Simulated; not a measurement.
# BPd3, PBE: a self-consistent calculation at fixed positions

Program: an electronic-structure code (development build), plane waves with its own PAW datasets. The cell is a crystal's, with a point defect. It was generated, and needn't be a real material.

## Input

Lengths are in Å, energies in eV and positions fractional. Keys for the starting density, mixing and convergence are left out.

```yaml
crystal:
  lattice:
    - [4.387525, 0.140807, 0.034732]
    - [0.140807, 4.179096, -0.116959]
    - [0.034732, -0.116959, 4.164001]
  atoms:
    - { symbol: B, position: [0.485221, 0.489666, 0.488361] }
    - { symbol: Pd, position: [0.969912, 0.516805, 0.469028] }
    - { symbol: Pd, position: [0.512005, 0.008674, 0.511897] }
    - { symbol: Pd, position: [0.50085, 0.483395, 0.969485] }
kpoints:
  mp_grid: { grid: [4, 4, 4], shift: [0.0, 0.0, 0.5] }
magnetization:
  spin_polarized: false
scf:
  occupations: { method: fermi_dirac }
  lower_state_search: "off"
hamiltonian:
  pseudopotentials: { kind: paw }
  xc: pbe
basis:
  ecutwfc: 420
```

## Result

- Free energy: -21073.5316 eV per cell, -5268.3829 eV per atom (its zero depends on the PAW datasets)
- Energy extrapolated to zero smearing: -21073.4904 eV per cell
- Valence electrons: 57
- k-points at the start of the run: 32
- Spin: not polarised

Electrons near each atom are the smooth valence density's integral over a sphere (radii in Å: B 1.15, Pd 1.40). The spheres may overlap, only waves up to 11 Å⁻¹ are summed, and the values aren't ionic charges.

| Atom | Electrons |
|---|---|
| B 1 | 3.22 |
| Pd 2 | 17.17 |
| Pd 3 | 17.33 |
| Pd 4 | 17.34 |

Long-wave Fourier components of the smooth valence density, as its integral over the cell times exp(-iG·r), in electrons:

| h k l | d, Å | Re | Im |
|---|---|---|---|
| 1 0 0 | 4.380 | -16.6 | 3.71 |
| 0 1 0 | 4.167 | -15.9 | -0.90 |
| 0 0 1 | 4.159 | -16.0 | 0.90 |
| 1 1 0 | 3.124 | -10.5 | 1.94 |
| 1 0 1 | 3.045 | -9.44 | -8.14 |
| 0 1 -1 | 3.031 | -10.8 | -2.62 |
| 1 0 -1 | 2.987 | -10.0 | 2.33 |
| 1 -1 0 | 2.924 | -9.64 | -4.32 |
| 0 1 1 | 2.863 | -9.38 | -0.66 |
| 1 1 -1 | 2.534 | 28.8 | -2.68 |
| 1 1 1 | 2.464 | 27.2 | 3.28 |
| 1 -1 1 | 2.453 | 26.8 | 4.37 |
| 1 -1 -1 | 2.335 | 26.1 | -1.25 |
| 2 0 0 | 2.190 | 25.2 | 1.91 |

This state isn't known to be the ground state.
